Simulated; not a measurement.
# K2Fe4S6, r2SCAN: a self-consistent calculation at fixed positions

Program: an electronic-structure code (development build), plane waves with its own PAW datasets. The cell is strained, with displaced atoms. It was generated, and needn't be a real material.

## Input

Lengths are in Å, energies in eV and positions fractional. Keys for the starting density, mixing and convergence are left out.

```yaml
crystal:
  lattice:
    - [4.4736, 5.448287, -0.013254]
    - [4.439733, -5.420475, -0.003096]
    - [0.009813, 0.005006, -5.429219]
  atoms:
    - { symbol: K, position: [0.6542, 0.329627, 0.765547] }
    - { symbol: K, position: [0.338967, 0.693759, 0.248936] }
    - { symbol: Fe, position: [0.868077, 0.860896, 0.0242] }
    - { symbol: Fe, position: [0.134571, 0.132722, 0.488379] }
    - { symbol: Fe, position: [0.152919, 0.164852, 0.989835] }
    - { symbol: Fe, position: [0.848833, 0.850422, 0.495902] }
    - { symbol: S, position: [0.106323, 0.876606, 0.728335] }
    - { symbol: S, position: [0.849751, 0.094091, 0.243314] }
    - { symbol: S, position: [0.590891, 0.852818, 0.733246] }
    - { symbol: S, position: [0.392542, 0.171152, 0.241523] }
    - { symbol: S, position: [0.835184, 0.606911, 0.234144] }
    - { symbol: S, position: [0.177525, 0.403216, 0.783979] }
kpoints:
  mp_grid: { grid: [3, 3, 4], shift: [0.0, 0.0, 0.5] }
magnetization:
  spin_polarized: false
scf:
  occupations: { method: fermi_dirac }
  lower_state_search: "off"
hamiltonian:
  pseudopotentials: { kind: paw }
  xc: r2scan
basis:
  ecutwfc: 500
```

## Result

- Free energy: -26468.5015 eV per cell, -2205.7085 eV per atom (its zero depends on the PAW datasets)
- Energy extrapolated to zero smearing: -26468.3666 eV per cell
- Valence electrons: 118
- k-points at the start of the run: 18
- Spin: not polarised

Electrons near each atom are the smooth valence density's integral over a sphere (radii in Å: K 1.40, Fe 1.40, S 1.32). The spheres may overlap, only waves up to 11 Å⁻¹ are summed, and the values aren't ionic charges.

| Atom | Electrons |
|---|---|
| K 1 | 7.81 |
| K 2 | 7.81 |
| Fe 3 | 16.29 |
| Fe 4 | 15.90 |
| Fe 5 | 16.18 |
| Fe 6 | 16.25 |
| S 7 | 5.52 |
| S 8 | 5.60 |
| S 9 | 5.26 |
| S 10 | 5.38 |
| S 11 | 5.45 |
| S 12 | 5.46 |

Long-wave Fourier components of the smooth valence density, as the integral over the cell of the density times exp(-iG·r), in electrons:

| h k l | d, Å | Re | Im |
|---|---|---|---|
| 1 0 0 | 6.913 | 32.0 | -0.12 |
| 0 1 0 | 6.871 | 34.6 | 0.67 |
| 1 -1 0 | 5.434 | 51.8 | -0.21 |
| 0 0 1 | 5.429 | 1.39 | -2.81 |
| 1 1 0 | 4.457 | -7.52 | 2.37 |
| 1 0 1 | 4.278 | -1.06 | -3.71 |
| 0 1 1 | 4.263 | 3.24 | -6.63 |
| 1 0 -1 | 4.262 | 1.08 | -0.13 |
| 0 1 -1 | 4.256 | -9.84 | -1.38 |
| 1 -1 1 | 3.844 | 2.46 | -1.59 |
| 1 -1 -1 | 3.837 | -3.09 | 2.39 |
| 2 0 0 | 3.457 | -16.9 | 0.35 |
| 1 1 1 | 3.451 | -1.24 | 2.39 |
| 1 1 -1 | 3.439 | -2.72 | 1.32 |

This state isn't known to be the ground state. Spin polarisation was switched off, and a magnetic state may lie much lower.
